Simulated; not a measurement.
# K2Au2S2, a composed functional: a self-consistent calculation at fixed positions

Program: an electronic-structure code (development build), plane waves with its own PAW datasets. The cell is a known structure type with other elements put in, at an estimated volume. It was generated, and needn't be a real material.

## Input

Lengths are in Å, energies in eV and positions fractional. Keys for the starting density, mixing and convergence are left out.

```yaml
crystal:
  lattice:
    - [3.235442, 3.956703, 0.0]
    - [3.235442, -3.956703, 0.0]
    - [0.0, 0.0, -6.428972]
  atoms:
    - { symbol: K, position: [0.3753, 0.6247, 0.75] }
    - { symbol: K, position: [0.6247, 0.3753, 0.25] }
    - { symbol: Au, position: [0.0, 0.0, 0.0] }
    - { symbol: Au, position: [0.0, 0.0, 0.5] }
    - { symbol: S, position: [0.8, 0.2, 0.75] }
    - { symbol: S, position: [0.2, 0.8, 0.25] }
kpoints:
  mp_grid: { grid: [2, 2, 2], shift: [0, 0, 0] }
magnetization:
  spin_polarized: false
scf:
  occupations: { method: fermi_dirac }
hamiltonian:
  pseudopotentials: { kind: paw }
  xc:
    exchange: pbe
    correlation: pbe
    exx: { coeff: 0.408, omega: 0.154 }
basis:
  ecutwfc: 420
```

## Result

The hybrid ran on the mesh above. Its free energy and density were then corrected to a 4×4×3 mesh, by adding the change that a PBE run showed between the two meshes.

- Free energy: -31197.6297 eV per cell, -5199.6050 eV per atom (its zero depends on the PAW datasets)
- Valence electrons: 68
- k-points at the start of the run: 6
- Spin: not polarised

Electrons near each atom are the smooth valence density's integral over a sphere (radii in Å: K 1.40, Au 1.40, S 1.32). The spheres may overlap, only waves up to 11 Å⁻¹ are summed, and the values aren't ionic charges.

| Atom | Electrons |
|---|---|
| K 1 | 7.82 |
| K 2 | 7.82 |
| Au 3 | 18.10 |
| Au 4 | 18.10 |
| S 5 | 5.60 |
| S 6 | 5.60 |

Long-wave Fourier components of the smooth valence density, as its integral over the cell times exp(-iG·r), in electrons:

| h k l | d, Å | Re | Im |
|---|---|---|---|
| 0 1 0 | 5.009 | 24.7 | 0.00 |
| 1 0 0 | 5.009 | 24.7 | 0.00 |
| 1 -1 0 | 3.957 | 22.2 | 0.00 |
| 0 1 1 | 3.951 | -1.43 | 0.00 |
| 0 1 -1 | 3.951 | 1.43 | 0.00 |
| 1 0 1 | 3.951 | 1.43 | 0.00 |
| 1 0 -1 | 3.951 | -1.43 | 0.00 |
| 1 -1 1 | 3.370 | -14.7 | 0.00 |
| 1 -1 -1 | 3.370 | 14.7 | 0.00 |
| 1 1 0 | 3.235 | 41.3 | 0.00 |
| 0 0 2 | 3.215 | 8.07 | 0.00 |
| 0 1 2 | 2.705 | 26.6 | 0.00 |
| 0 1 -2 | 2.705 | 26.6 | 0.00 |
| 1 0 2 | 2.705 | 26.6 | 0.00 |

This state isn't known to be the ground state.
